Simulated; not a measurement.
# CrLi2O2, a composed functional: a self-consistent calculation at fixed positions

Program: an electronic-structure code (development build), plane waves with its own PAW datasets. The cell is a known structure type with other elements put in, at an estimated volume. It was generated, and needn't be a real material.

## Input

Lengths are in Å, energies in eV and positions fractional. Keys for the starting density, mixing and convergence are left out.

```yaml
crystal:
  lattice:
    - [0.0, 2.798379, 0.0]
    - [3.769102, 0.0, 0.0]
    - [1.884551, 1.39919, -4.544471]
  atoms:
    - { symbol: Cr, position: [0.0, 0.5, 0.0], spin: 3.0 }
    - { symbol: Li, position: [0.293, 0.793, 0.414], spin: 0.0 }
    - { symbol: Li, position: [0.707, 0.207, 0.586], spin: 0.0 }
    - { symbol: O, position: [0.356, 0.356, 0.288], spin: 0.0 }
    - { symbol: O, position: [0.644, 0.644, 0.712], spin: 0.0 }
kpoints:
  mp_grid: { grid: [7, 5, 4], shift: [0, 0, 0] }
magnetization:
  spin_polarized: true
scf:
  occupations: { method: fermi_dirac, width: 0.0314 }
hamiltonian:
  pseudopotentials: { kind: paw }
  xc:
    exchange: pbe
    correlation: pbe
    exx: [{ coeff: 0.384, omega: 1.063 }, { coeff: 0.089 }]
basis:
  ecutwfc: 420
```

## Result

- Free energy: -4924.4926 eV per cell, -984.8985 eV per atom (its zero depends on the PAW datasets)
- Energy extrapolated to zero smearing: -4924.4926 eV per cell
- Valence electrons: 32
- k-points at the start of the run: 71
- Spin: collinear
- Total spin moment of the cell: about 4.0 μB

Electrons near each atom are the smooth valence density's integral over a sphere (radii in Å: Cr 1.40, Li 1.40, O 0.95). The spheres may overlap, only waves up to 11 Å⁻¹ are summed, and the values aren't ionic charges. The spin moments are the program's own, from other spheres that don't overlap.

| Atom | Electrons | Spin moment, μB |
|---|---|---|
| Cr 1 | 14.22 | 2.80 |
| Li 2 | 3.88 | 0.00 |
| Li 3 | 3.88 | 0.00 |
| O 4 | 5.85 | 0.06 |
| O 5 | 5.85 | 0.06 |

Long-wave Fourier components of the smooth valence density, as its integral over the cell times exp(-iG·r), in electrons:

| h k l | d, Å | Re | Im |
|---|---|---|---|
| 0 0 1 | 4.545 | 4.85 | 0.00 |
| 0 1 0 | 3.482 | -15.3 | 0.00 |
| 0 1 1 | 3.482 | -15.3 | 0.00 |
| 1 0 0 | 2.675 | 2.52 | 0.00 |
| 1 0 1 | 2.675 | 2.52 | 0.00 |
| 0 1 2 | 2.361 | -3.42 | 0.00 |
| 0 1 -1 | 2.361 | -3.42 | 0.00 |
| 0 0 2 | 2.272 | 2.84 | 0.00 |
| 1 1 1 | 2.247 | -3.69 | 0.00 |
| 1 -1 0 | 2.247 | -3.69 | 0.00 |
| 1 0 2 | 2.056 | 15.0 | 0.00 |
| 1 0 -1 | 2.056 | 15.0 | 0.00 |
| 1 1 0 | 2.014 | -5.64 | 0.00 |
| 1 1 2 | 2.014 | -5.64 | 0.00 |

This state isn't known to be the ground state.
